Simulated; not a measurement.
# O4Cl2Ba6Bi2Ge2Ga2N2, a composed functional: a self-consistent calculation at fixed positions

Program: an electronic-structure code (development build), plane waves with its own PAW datasets. The cell is a stack of two films. It was generated, and needn't be a real material.

## Input

Lengths are in Å, energies in eV and positions fractional. Keys for the starting density, mixing and convergence are left out.

```yaml
crystal:
  lattice:
    - [7.633116, -0.011296, -0.009196]
    - [-0.006353, 4.217668, -0.010793]
    - [-0.018582, -0.03878, 15.072189]
  atoms:
    - { symbol: O, position: [0.716992, 0.64923, 0.290617] }
    - { symbol: O, position: [0.992969, 0.151624, 0.284146] }
    - { symbol: O, position: [0.237566, 0.637796, 0.310868] }
    - { symbol: O, position: [0.466461, 0.149223, 0.266495] }
    - { symbol: Cl, position: [0.74771, 0.145854, 0.089184] }
    - { symbol: Cl, position: [0.123585, 0.646241, 0.056567] }
    - { symbol: Ba, position: [0.741418, 0.143368, 0.359145] }
    - { symbol: Ba, position: [0.971947, 0.652368, 0.216181] }
    - { symbol: Bi, position: [0.48051, 0.644785, 0.207901] }
    - { symbol: Bi, position: [0.23406, 0.154891, 0.365269] }
    - { symbol: Ba, position: [0.510609, 0.576124, 0.941228] }
    - { symbol: Ba, position: [0.946041, 0.075389, 0.90167] }
    - { symbol: Ba, position: [0.700329, 0.582304, 0.717023] }
    - { symbol: Ba, position: [0.175324, 0.083771, 0.583753] }
    - { symbol: Ge, position: [0.191839, 0.584565, 0.76078] }
    - { symbol: Ge, position: [0.676278, 0.08406, 0.538052] }
    - { symbol: Ga, position: [0.498227, 0.595102, 0.514263] }
    - { symbol: Ga, position: [0.364599, 0.088243, 0.78608] }
    - { symbol: "N", position: [0.259243, 0.585914, 0.473936] }
    - { symbol: "N", position: [0.614766, 0.079887, 0.822673] }
kpoints:
  mp_grid: { grid: [3, 4, 2], shift: [0.0, 0.5, 0.0] }
magnetization:
  spin_polarized: false
scf:
  occupations: { method: fermi_dirac, width: 0.0643 }
  lower_state_search: "off"
hamiltonian:
  pseudopotentials: { kind: paw }
  xc: { exchange: { rpw86: 0.74, slater: 0.26 }, correlation: lyp }
basis:
  ecutwfc: 420
```

## Result

- Free energy: -81558.8815 eV per cell, -4077.9441 eV per atom (its zero depends on the PAW datasets)
- Energy extrapolated to zero smearing: -81558.8427 eV per cell
- Valence electrons: 192
- k-points at the start of the run: 12
- Spin: not polarised

Electrons near each atom are the smooth valence density's integral over a sphere (radii in Å: O 0.95, Cl 1.28, Ba 1.40, Bi 1.40, Ge 1.40, Ga 1.40, N 1.02). The spheres may overlap, only waves up to 11 Å⁻¹ are summed, and the values aren't ionic charges.

| Atom | Electrons |
|---|---|
| O 1 | 5.77 |
| O 2 | 5.78 |
| O 3 | 5.66 |
| O 4 | 5.66 |
| Cl 5 | 6.20 |
| Cl 6 | 6.25 |
| Ba 7 | 7.71 |
| Ba 8 | 7.71 |
| Bi 9 | 12.68 |
| Bi 10 | 12.80 |
| Ba 11 | 7.36 |
| Ba 12 | 7.36 |
| Ba 13 | 7.37 |
| Ba 14 | 7.36 |
| Ge 15 | 12.99 |
| Ge 16 | 13.03 |
| Ga 17 | 12.34 |
| Ga 18 | 12.31 |
| N 19 | 4.71 |
| N 20 | 4.73 |

Long-wave Fourier components of the smooth valence density, as its integral over the cell times exp(-iG·r), in electrons:

| h k l | d, Å | Re | Im |
|---|---|---|---|
| 0 0 1 | 15.072 | -21.9 | -13.4 |
| 1 0 0 | 7.633 | -24.7 | -12.0 |
| 0 0 2 | 7.536 | -28.3 | 18.8 |
| 1 0 -1 | 6.816 | 5.92 | 9.25 |
| 1 0 1 | 6.803 | 18.7 | -0.13 |
| 1 0 -2 | 5.369 | -16.4 | 13.6 |
| 1 0 2 | 5.356 | 9.38 | 15.4 |
| 0 0 3 | 5.024 | -14.0 | 9.86 |
| 0 1 0 | 4.218 | -0.25 | 0.07 |
| 1 0 -3 | 4.201 | 43.3 | 3.93 |
| 1 0 3 | 4.192 | 3.99 | -11.2 |
| 0 1 -1 | 4.067 | -8.45 | 3.40 |
| 0 1 1 | 4.056 | -2.18 | 13.2 |
| 2 0 0 | 3.817 | -12.9 | -17.8 |

This state isn't known to be the ground state.
